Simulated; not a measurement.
# Ru4Gd2, PBE +U with spin-orbit coupling: a self-consistent calculation at fixed positions

Program: an electronic-structure code (development build), plane waves with its own PAW datasets. The cell is a known structure type with other elements put in, at an estimated volume. It was generated, and needn't be a real material.

## Input

Lengths are in Å, energies in eV and positions fractional. Keys for the starting density, mixing and convergence are left out.

```yaml
crystal:
  lattice:
    - [0.0, 3.789723, 3.789723]
    - [3.789723, 0.0, 3.789723]
    - [3.789723, 3.789723, 0.0]
  atoms:
    - { symbol: Ru, position: [0.625, 0.625, 0.625], spin: 2, spin_axis: [0.70711, 0.70711, 0.0] }
    - { symbol: Ru, position: [0.125, 0.625, 0.625], spin: 2, spin_axis: [0.70711, 0.70711, 0.0] }
    - { symbol: Ru, position: [0.625, 0.625, 0.125], spin: 2, spin_axis: [0.70711, 0.70711, 0.0] }
    - { symbol: Ru, position: [0.625, 0.125, 0.625], spin: 2, spin_axis: [0.70711, 0.70711, 0.0] }
    - { symbol: Gd, position: [0.0, 0.0, 0.0], spin: 7, spin_axis: [0.70711, 0.70711, 0.0] }
    - { symbol: Gd, position: [0.25, 0.25, 0.25], spin: 7, spin_axis: [0.70711, 0.70711, 0.0] }
kpoints:
  mp_grid: { grid: [4, 4, 4], shift: [0.0, 0.0, 0.0] }
magnetization:
  noncollinear: true
  spin_orbit: true
scf:
  occupations: { method: fermi_dirac, width: 0.1164 }
hamiltonian:
  pseudopotentials: { kind: paw_fr }
  xc: pbe
  hubbard:
    projectors: all-electron-ortho-atomic
    sites:
      - { species: Gd, l: f, u_eff: 6.59 }
      - { species: Ru, l: d, u_eff: 1.61 }
basis:
  ecutwfc: 420
```

## Result

- Free energy: -42200.6843 eV per cell, -7033.4474 eV per atom (its zero depends on the PAW datasets)
- Energy extrapolated to zero smearing: -42200.5420 eV per cell
- Valence electrons: 100
- k-points at the start of the run: 18
- Spin: spinor wavefunctions
- Total spin moment of the cell: about (8.5, 8.5, 0.0) μB

Electrons near each atom are the smooth valence density's integral over a sphere (radii in Å: Ru 1.40, Gd 1.40). The spheres may overlap, only waves up to 11 Å⁻¹ are summed, and the values aren't ionic charges. The spin moments are the program's own, under a smooth weight round each atom that overlaps its neighbours', so an atom can show some of a neighbour's spin and they needn't add up to the total.

| Atom | Electrons | Spin moment (x, y, z), μB |
|---|---|---|
| Ru 1 | 15.24 | -0.40, -0.40, 0.01 |
| Ru 2 | 15.24 | -0.41, -0.41, 0.00 |
| Ru 3 | 15.24 | -0.40, -0.40, -0.01 |
| Ru 4 | 15.24 | -0.41, -0.41, 0.00 |
| Gd 5 | 15.81 | 4.80, 4.80, 0.00 |
| Gd 6 | 15.81 | 4.80, 4.80, 0.00 |

Eigenvalues of the Hubbard occupation matrices (spin and orbital together):

- Ru 1 4d: 0.59 0.59 0.67 0.69 0.71 0.74 0.74 0.84 0.87 0.89
- Ru 2 4d: 0.59 0.59 0.67 0.71 0.71 0.72 0.73 0.84 0.88 0.88
- Ru 3 4d: 0.59 0.59 0.67 0.69 0.71 0.74 0.74 0.84 0.87 0.89
- Ru 4 4d: 0.59 0.59 0.67 0.71 0.71 0.72 0.73 0.84 0.88 0.88
- Gd 5 4f: 0.00 0.00 0.00 0.00 0.00 0.00 0.00 1.00 1.00 1.00 1.00 1.00 1.00 1.00
- Gd 6 4f: 0.00 0.00 0.00 0.00 0.00 0.00 0.00 1.00 1.00 1.00 1.00 1.00 1.00 1.00

Long-wave Fourier components of the smooth valence density, as its integral over the cell times exp(-iG·r), in electrons:

| h k l | d, Å | Re | Im |
|---|---|---|---|
| 0 0 1 | 4.376 | -4.20 | 4.20 |
| 0 1 0 | 4.376 | -4.21 | 4.21 |
| 1 0 0 | 4.376 | -4.21 | 4.21 |
| 1 1 1 | 4.376 | -4.20 | -4.20 |
| 0 1 -1 | 2.680 | 18.5 | 0.00 |
| 1 0 -1 | 2.680 | 18.5 | 0.00 |
| 1 1 2 | 2.680 | 18.5 | 0.00 |
| 1 2 1 | 2.680 | 18.5 | 0.00 |
| 1 -1 0 | 2.680 | 18.5 | 0.00 |
| 2 1 1 | 2.680 | 18.5 | 0.00 |
| 0 1 2 | 2.285 | 17.8 | 17.8 |
| 0 2 1 | 2.285 | 17.8 | 17.8 |
| 1 0 2 | 2.285 | 17.8 | 17.8 |
| 1 1 -1 | 2.285 | 17.8 | -17.8 |

This state isn't known to be the ground state.
